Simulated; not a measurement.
# Bi2CaAs2, a composed functional: a self-consistent calculation at fixed positions

Program: an electronic-structure code (development build), plane waves with its own PAW datasets. The cell is a known structure type with other elements put in, at an estimated volume. It was generated, and needn't be a real material.

## Input

Lengths are in Å, energies in eV and positions fractional. Keys for the starting density, mixing and convergence are left out.

```yaml
crystal:
  lattice:
    - [2.181462, 3.778403, 0.0]
    - [-2.181462, 3.778403, 0.0]
    - [0.0, 0.0, 7.223187]
  atoms:
    - { symbol: Bi, position: [0.3333, 0.3334, 0.37649] }
    - { symbol: Bi, position: [0.6667, 0.6666, 0.62351] }
    - { symbol: Ca, position: [0.0, 0.0, 0.0] }
    - { symbol: As, position: [0.3333, 0.3334, 0.7463] }
    - { symbol: As, position: [0.6667, 0.6666, 0.2537] }
kpoints:
  mp_grid: { grid: [5, 5, 3], shift: [0.0, 0.0, 0.0] }
magnetization:
  spin_polarized: false
scf:
  occupations: { method: methfessel_paxton, width: 0.2645 }
  lower_state_search: "off"
hamiltonian:
  pseudopotentials: { kind: paw }
  xc: { exchange: r2scan, correlation: pbe }
basis:
  ecutwfc: 500
```

## Result

- Free energy: -36365.5665 eV per cell, -7273.1133 eV per atom (its zero depends on the PAW datasets)
- Energy extrapolated to zero smearing: -36365.5694 eV per cell
- Valence electrons: 70
- k-points at the start of the run: 24
- Spin: not polarised

Electrons near each atom are the smooth valence density's integral over a sphere (radii in Å: Bi 1.40, Ca 1.40, As 1.40). The spheres may overlap, only waves up to 11 Å⁻¹ are summed, and the values aren't ionic charges.

| Atom | Electrons |
|---|---|
| Bi 1 | 13.04 |
| Bi 2 | 13.04 |
| Ca 3 | 8.41 |
| As 4 | 14.39 |
| As 5 | 14.39 |

Long-wave Fourier components of the smooth valence density, as its integral over the cell times exp(-iG·r), in electrons:

| h k l | d, Å | Re | Im |
|---|---|---|---|
| 0 0 1 | 7.223 | -10.6 | 0.00 |
| 0 1 0 | 3.778 | -14.7 | 0.00 |
| 1 0 0 | 3.778 | -14.7 | 0.00 |
| 1 1 0 | 3.778 | -14.7 | 0.00 |
| 0 0 2 | 3.612 | -15.7 | 0.00 |
| 0 1 1 | 3.348 | 20.6 | 0.00 |
| 0 1 -1 | 3.348 | 4.48 | 0.00 |
| 1 0 1 | 3.348 | 20.6 | 0.00 |
| 1 0 -1 | 3.348 | 4.47 | 0.00 |
| 1 1 1 | 3.348 | 4.47 | 0.00 |
| 1 1 -1 | 3.348 | 20.6 | 0.00 |
| 0 1 2 | 2.611 | 24.7 | 0.00 |
| 0 1 -2 | 2.611 | 3.07 | 0.00 |
| 1 0 2 | 2.611 | 24.7 | 0.00 |

This state isn't known to be the ground state.
